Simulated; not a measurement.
# Sc2Au2Si2, a composed functional: a self-consistent calculation at fixed positions

Program: an electronic-structure code (development build), plane waves with its own PAW datasets. The cell is a known structure type with other elements put in, at an estimated volume, with no exact symmetry. It was generated, and needn't be a real material.

## Input

Lengths are in Å, energies in eV and positions fractional. Keys for the starting density, mixing and convergence are left out.

```yaml
crystal:
  lattice:
    - [4.22311605, 0.0500542, 0.06254741]
    - [-2.06820953, 3.74916277, -0.08586318]
    - [0.1010236, -0.1018102, 6.59756789]
  atoms:
    - { symbol: Sc, position: [0.026437, 0.008351, 0.492187] }
    - { symbol: Au, position: [0.648147, 0.3141, 0.221333] }
    - { symbol: Au, position: [0.660863, 0.313699, 0.781794] }
    - { symbol: Sc, position: [0.003002, 0.978268, 0.005782] }
    - { symbol: Si, position: [0.341943, 0.707662, 0.301909] }
    - { symbol: Si, position: [0.342582, 0.664934, 0.702699] }
kpoints:
  mp_grid: { grid: [5, 5, 3], shift: [0.5, 0.5, 0.5] }
magnetization:
  spin_polarized: false
scf:
  occupations: { method: fermi_dirac }
  lower_state_search: "off"
hamiltonian:
  pseudopotentials: { kind: paw }
  xc: { exchange: b88, correlation: pbe }
basis:
  ecutwfc: 420
```

## Result

- Free energy: -31944.1972 eV per cell, -5324.0329 eV per atom (its zero depends on the PAW datasets)
- Energy extrapolated to zero smearing: -31944.1680 eV per cell
- Valence electrons: 68
- k-points at the start of the run: 38
- Spin: not polarised

Electrons near each atom are the smooth valence density's integral over a sphere (radii in Å: Sc 1.40, Au 1.40, Si 1.40). The spheres may overlap, only waves up to 11 Å⁻¹ are summed, and the values aren't ionic charges.

| Atom | Electrons |
|---|---|
| Sc 1 | 9.68 |
| Au 2 | 18.13 |
| Au 3 | 18.09 |
| Sc 4 | 9.56 |
| Si 5 | 3.61 |
| Si 6 | 3.51 |

Long-wave Fourier components of the smooth valence density, as the integral over the cell of the density times exp(-iG·r), in electrons:

| h k l | d, Å | Re | Im |
|---|---|---|---|
| 0 0 1 | 6.593 | 4.53 | -0.85 |
| 0 1 0 | 3.772 | 2.72 | -21.6 |
| 1 0 0 | 3.722 | -2.68 | 18.3 |
| 1 -1 0 | 3.646 | -1.98 | -22.1 |
| 0 1 -1 | 3.318 | -1.75 | -3.06 |
| 0 0 2 | 3.297 | -12.0 | 0.72 |
| 1 0 1 | 3.258 | -2.72 | 5.88 |
| 1 -1 1 | 3.248 | -2.99 | -6.02 |
| 0 1 1 | 3.232 | -1.48 | -4.70 |
| 1 0 -1 | 3.224 | -1.54 | 5.32 |
| 1 -1 -1 | 3.137 | -1.24 | -3.64 |
| 0 1 -2 | 2.521 | 17.7 | 16.2 |
| 1 -1 2 | 2.497 | 20.7 | 12.5 |
| 1 0 2 | 2.483 | 20.5 | -14.8 |

This state isn't known to be the ground state.
